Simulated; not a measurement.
# Pd4Sm2O8, PBE: a self-consistent calculation at fixed positions

Program: an electronic-structure code (development build), plane waves with its own PAW datasets. The cell is a known structure type with other elements put in, then strained and with its atoms displaced. It was generated, and needn't be a real material.

## Input

Lengths are in Å, energies in eV and positions fractional. Keys for the starting density, mixing and convergence are left out.

```yaml
crystal:
  lattice:
    - [0.155695, 5.80931, -0.017127]
    - [6.0052, 0.155695, 0.061814]
    - [3.029603, 2.99659, -4.701807]
  atoms:
    - { symbol: Pd, position: [0.441439, 0.45843, 0.049461] }
    - { symbol: Pd, position: [0.001792, 0.508715, 0.510526] }
    - { symbol: Pd, position: [0.015484, 0.491839, 0.015339] }
    - { symbol: Pd, position: [0.055566, 0.948812, 0.493899] }
    - { symbol: Sm, position: [0.327354, 0.133485, 0.741834] }
    - { symbol: Sm, position: [0.622474, 0.879739, 0.264167] }
    - { symbol: O, position: [0.337918, 0.444097, 0.351007] }
    - { symbol: O, position: [0.999814, 0.317072, 0.8272] }
    - { symbol: O, position: [0.827836, 0.17492, 0.354323] }
    - { symbol: O, position: [0.699702, 0.803904, 0.891715] }
    - { symbol: O, position: [0.68778, 0.553392, 0.637335] }
    - { symbol: O, position: [0.06214, 0.727088, 0.124599] }
    - { symbol: O, position: [0.208201, 0.83907, 0.652962] }
    - { symbol: O, position: [0.38117, 0.173927, 0.091252] }
kpoints:
  mp_grid: { grid: [4, 4, 4], shift: [0.0, 0.5, 0.0] }
magnetization:
  spin_polarized: false
scf:
  occupations: { method: fermi_dirac }
  lower_state_search: "off"
hamiltonian:
  pseudopotentials: { kind: paw }
  xc: pbe
basis:
  ecutwfc: 420
```

## Result

- Free energy: -48900.1454 eV per cell, -3492.8675 eV per atom (its zero depends on the PAW datasets)
- Energy extrapolated to zero smearing: -48899.3947 eV per cell
- Valence electrons: 152
- k-points at the start of the run: 32
- Spin: not polarised

Electrons near each atom are the smooth valence density's integral over a sphere (radii in Å: Pd 1.40, Sm 1.40, O 0.95). The spheres may overlap, only waves up to 11 Å⁻¹ are summed, and the values aren't ionic charges.

| Atom | Electrons |
|---|---|
| Pd 1 | 19.24 |
| Pd 2 | 19.22 |
| Pd 3 | 18.13 |
| Pd 4 | 18.84 |
| Sm 5 | 13.90 |
| Sm 6 | 13.70 |
| O 7 | 6.05 |
| O 8 | 5.90 |
| O 9 | 5.72 |
| O 10 | 5.59 |
| O 11 | 5.91 |
| O 12 | 5.75 |
| O 13 | 6.19 |
| O 14 | 5.99 |

Long-wave Fourier components of the smooth valence density, as its integral over the cell times exp(-iG·r), in electrons:

| h k l | d, Å | Re | Im |
|---|---|---|---|
| 0 1 0 | 5.113 | -16.8 | 0.67 |
| 0 1 1 | 5.015 | -16.0 | -5.95 |
| 1 0 1 | 4.960 | -13.2 | 5.97 |
| 1 0 0 | 4.930 | 19.4 | -14.9 |
| 0 0 1 | 4.723 | -0.41 | -4.15 |
| 1 1 1 | 4.285 | 6.52 | 4.96 |
| 1 -1 0 | 4.065 | 2.04 | -6.73 |
| 1 1 0 | 3.190 | -19.9 | 6.45 |
| 1 1 2 | 3.158 | 12.5 | 7.97 |
| 1 -1 1 | 3.111 | 20.0 | 8.84 |
| 1 -1 -1 | 3.052 | -14.7 | 7.69 |
| 0 2 1 | 2.999 | -0.09 | -4.68 |
| 2 0 1 | 2.902 | 6.16 | 0.20 |
| 0 1 -1 | 2.813 | -21.7 | -8.02 |

This state isn't known to be the ground state.
